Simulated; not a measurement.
# LaSi2Co2, a composed functional: a self-consistent calculation at fixed positions

Program: an electronic-structure code (development build), plane waves with its own PAW datasets. The cell is a known structure type with other elements put in, at an estimated volume. It was generated, and needn't be a real material.

## Input

Lengths are in Å, energies in eV and positions fractional. Keys for the starting density, mixing and convergence are left out.

```yaml
crystal:
  lattice:
    - [0.0, 4.099372, 0.0]
    - [4.099372, 0.0, 0.0]
    - [2.049686, 2.049686, -4.781822]
  atoms:
    - { symbol: La, position: [0.0, 0.0, 0.0] }
    - { symbol: Si, position: [0.375, 0.375, 0.25] }
    - { symbol: Si, position: [0.625, 0.625, 0.75] }
    - { symbol: Co, position: [0.75, 0.25, 0.5] }
    - { symbol: Co, position: [0.25, 0.75, 0.5] }
kpoints:
  mp_grid: { grid: [3, 3, 3], shift: [0, 0, 0] }
magnetization:
  spin_polarized: false
scf:
  occupations: { method: gaussian, width: 0.1153 }
hamiltonian:
  pseudopotentials: { kind: paw }
  xc:
    exchange: pbe
    correlation: pbe
    exx: { coeff: 0.39, omega: 0.206 }
basis:
  ecutwfc: 420
```

## Result

The hybrid ran on the mesh above. Its free energy and density were then corrected to a 5×5×4 mesh, by adding the change that a PBE run showed between the two meshes.

- Free energy: -17778.4103 eV per cell, -3555.6821 eV per atom (its zero depends on the PAW datasets)
- Valence electrons: 53
- k-points at the start of the run: 6
- Spin: not polarised

Electrons near each atom are the smooth valence density's integral over a sphere (radii in Å: La 1.40, Si 1.40, Co 1.39). The spheres may overlap, only waves up to 11 Å⁻¹ are summed, and the values aren't ionic charges.

| Atom | Electrons |
|---|---|
| La 1 | 8.25 |
| Si 2 | 3.63 |
| Si 3 | 3.63 |
| Co 4 | 16.88 |
| Co 5 | 16.88 |

Long-wave Fourier components of the smooth valence density, as its integral over the cell times exp(-iG·r), in electrons:

| h k l | d, Å | Re | Im |
|---|---|---|---|
| 0 0 1 | 4.782 | -22.9 | 0.00 |
| 0 1 0 | 3.768 | 3.01 | 0.00 |
| 0 1 1 | 3.768 | 3.01 | 0.00 |
| 1 0 0 | 3.768 | 3.01 | 0.00 |
| 1 0 1 | 3.768 | 3.01 | 0.00 |
| 1 1 1 | 2.899 | -19.3 | 0.00 |
| 1 -1 0 | 2.899 | -19.3 | 0.00 |
| 0 1 2 | 2.517 | 3.50 | 0.00 |
| 0 1 -1 | 2.517 | 3.50 | 0.00 |
| 1 0 2 | 2.517 | 3.50 | 0.00 |
| 1 0 -1 | 2.517 | 3.50 | 0.00 |
| 1 1 0 | 2.479 | 25.3 | 0.00 |
| 1 1 2 | 2.479 | 25.3 | 0.00 |
| 1 -1 1 | 2.479 | 25.3 | 0.00 |

This state isn't known to be the ground state.
